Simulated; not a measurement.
# La4Bi4, a composed functional: a self-consistent calculation at fixed positions

Program: an electronic-structure code (development build), plane waves with its own PAW datasets. The cell is strained, with displaced atoms. It was generated, and needn't be a real material.

## Input

Lengths are in Å, energies in eV and positions fractional. Keys for the starting density, mixing and convergence are left out.

```yaml
crystal:
  lattice:
    - [-3.261726, 0.001172, 3.264929]
    - [3.261322, -6.526295, 3.262181]
    - [3.25696, 6.524277, 3.262506]
  atoms:
    - { symbol: La, position: [0.019523, 0.000165, 0.002059] }
    - { symbol: La, position: [0.002473, 0.51426, 0.500391] }
    - { symbol: La, position: [0.50417, 0.999855, 0.496837] }
    - { symbol: La, position: [0.501741, 0.500247, 0.997626] }
    - { symbol: Bi, position: [0.985744, 0.25469, 0.749936] }
    - { symbol: Bi, position: [0.996529, 0.746303, 0.253464] }
    - { symbol: Bi, position: [0.485575, 0.245652, 0.24802] }
    - { symbol: Bi, position: [0.490135, 0.743839, 0.738432] }
kpoints:
  mp_grid: { grid: [4, 3, 3], shift: [0.0, 0.0, 0.0] }
magnetization:
  spin_polarized: false
scf:
  occupations: { method: fermi_dirac, width: 0.0138 }
  lower_state_search: "off"
hamiltonian:
  pseudopotentials: { kind: paw }
  xc: { exchange: slater, correlation: lda }
basis:
  ecutwfc: 420
```

## Result

- Free energy: -72656.4650 eV per cell, -9082.0581 eV per atom (its zero depends on the PAW datasets)
- Energy extrapolated to zero smearing: -72656.4645 eV per cell
- Valence electrons: 104
- k-points at the start of the run: 19
- Spin: not polarised

Electrons near each atom are the smooth valence density's integral over a sphere (radii in Å: La 1.40, Bi 1.40). The spheres may overlap, only waves up to 11 Å⁻¹ are summed, and the values aren't ionic charges.

| Atom | Electrons |
|---|---|
| La 1 | 8.18 |
| La 2 | 8.21 |
| La 3 | 8.19 |
| La 4 | 8.18 |
| Bi 5 | 13.07 |
| Bi 6 | 13.10 |
| Bi 7 | 13.08 |
| Bi 8 | 13.10 |

Long-wave Fourier components of the smooth valence density, as its integral over the cell times exp(-iG·r), in electrons:

| h k l | d, Å | Re | Im |
|---|---|---|---|
| 0 1 0 | 7.533 | -0.83 | 0.81 |
| 0 0 1 | 7.530 | -1.12 | -0.17 |
| 0 1 -1 | 6.525 | -0.02 | -0.79 |
| 1 0 0 | 4.615 | -0.02 | -1.16 |
| 0 1 1 | 4.611 | 0.05 | -2.99 |
| 1 0 1 | 3.937 | -0.66 | -0.76 |
| 1 1 0 | 3.936 | -0.05 | -0.04 |
| 0 2 -1 | 3.935 | 1.77 | 1.11 |
| 1 -1 0 | 3.934 | -0.86 | -1.10 |
| 0 1 -2 | 3.934 | -0.11 | 0.67 |
| 1 0 -1 | 3.933 | 1.32 | -0.61 |
| 1 -1 1 | 3.769 | -17.3 | -3.00 |
| 1 1 -1 | 3.767 | -17.3 | -4.16 |
| 0 2 0 | 3.767 | -17.3 | -2.19 |

This state isn't known to be the ground state.
